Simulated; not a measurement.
# Pd5Th3, a composed functional: a self-consistent calculation at fixed positions

Program: an electronic-structure code (development build), plane waves with its own PAW datasets. The cell is disordered. It was generated, and needn't be a real material.

## Input

Lengths are in Å, energies in eV and positions fractional. Keys for the starting density, mixing and convergence are left out.

```yaml
crystal:
  lattice:
    - [5.271173, -0.230735, 0.527157]
    - [-0.213687, 5.983721, -0.036282]
    - [0.04487, -1.084689, 5.917258]
  atoms:
    - { symbol: Pd, position: [0.191635, 0.500296, 0.341454] }
    - { symbol: Pd, position: [0.085198, 0.305223, 0.708515] }
    - { symbol: Pd, position: [0.536678, 0.756596, 0.749602] }
    - { symbol: Pd, position: [0.768128, 0.694482, 0.348208] }
    - { symbol: Pd, position: [0.023403, 0.773025, 0.684206] }
    - { symbol: Th, position: [0.58743, 0.366663, 0.97532] }
    - { symbol: Th, position: [0.091796, 0.027371, 0.12558] }
    - { symbol: Th, position: [0.559293, 0.145442, 0.444006] }
kpoints:
  mp_grid: { grid: [4, 3, 3], shift: [0.5, 0.5, 0.5] }
magnetization:
  spin_polarized: false
scf:
  occupations: { method: fermi_dirac, width: 0.0357 }
  lower_state_search: "off"
hamiltonian:
  pseudopotentials: { kind: paw }
  xc: { exchange: { pbe: 0.11, rpbe: 0.89 }, correlation: pbesol }
basis:
  ecutwfc: 420
```

## Result

- Free energy: -74746.9635 eV per cell, -9343.3704 eV per atom (its zero depends on the PAW datasets)
- Energy extrapolated to zero smearing: -74746.9471 eV per cell
- Valence electrons: 126
- k-points at the start of the run: 18
- Spin: not polarised

Electrons near each atom are the smooth valence density's integral over a sphere (radii in Å: Pd 1.40, Th 1.40). The spheres may overlap, only waves up to 11 Å⁻¹ are summed, and the values aren't ionic charges.

| Atom | Electrons |
|---|---|
| Pd 1 | 17.40 |
| Pd 2 | 17.28 |
| Pd 3 | 17.30 |
| Pd 4 | 17.50 |
| Pd 5 | 17.40 |
| Th 6 | 8.67 |
| Th 7 | 8.65 |
| Th 8 | 8.67 |

Long-wave Fourier components of the smooth valence density, as the integral over the cell of the density times exp(-iG·r), in electrons:

| h k l | d, Å | Re | Im |
|---|---|---|---|
| 0 0 1 | 5.881 | -21.9 | 11.8 |
| 0 1 0 | 5.872 | -15.8 | 17.0 |
| 1 0 0 | 5.259 | 13.3 | -2.99 |
| 0 1 -1 | 4.586 | 13.0 | -18.3 |
| 1 0 1 | 4.131 | -4.64 | 3.16 |
| 1 -1 0 | 4.040 | 14.3 | 8.80 |
| 0 1 1 | 3.827 | 2.59 | -2.82 |
| 1 1 0 | 3.806 | -20.4 | 4.10 |
| 1 0 -1 | 3.738 | -12.3 | -2.30 |
| 1 -1 1 | 3.693 | -5.78 | -8.19 |
| 1 1 -1 | 3.260 | 2.74 | -15.3 |
| 1 1 1 | 3.134 | 32.0 | -8.50 |
| 1 -1 -1 | 3.056 | 10.2 | -2.21 |
| 0 0 2 | 2.940 | -31.8 | 6.74 |

This state isn't known to be the ground state.
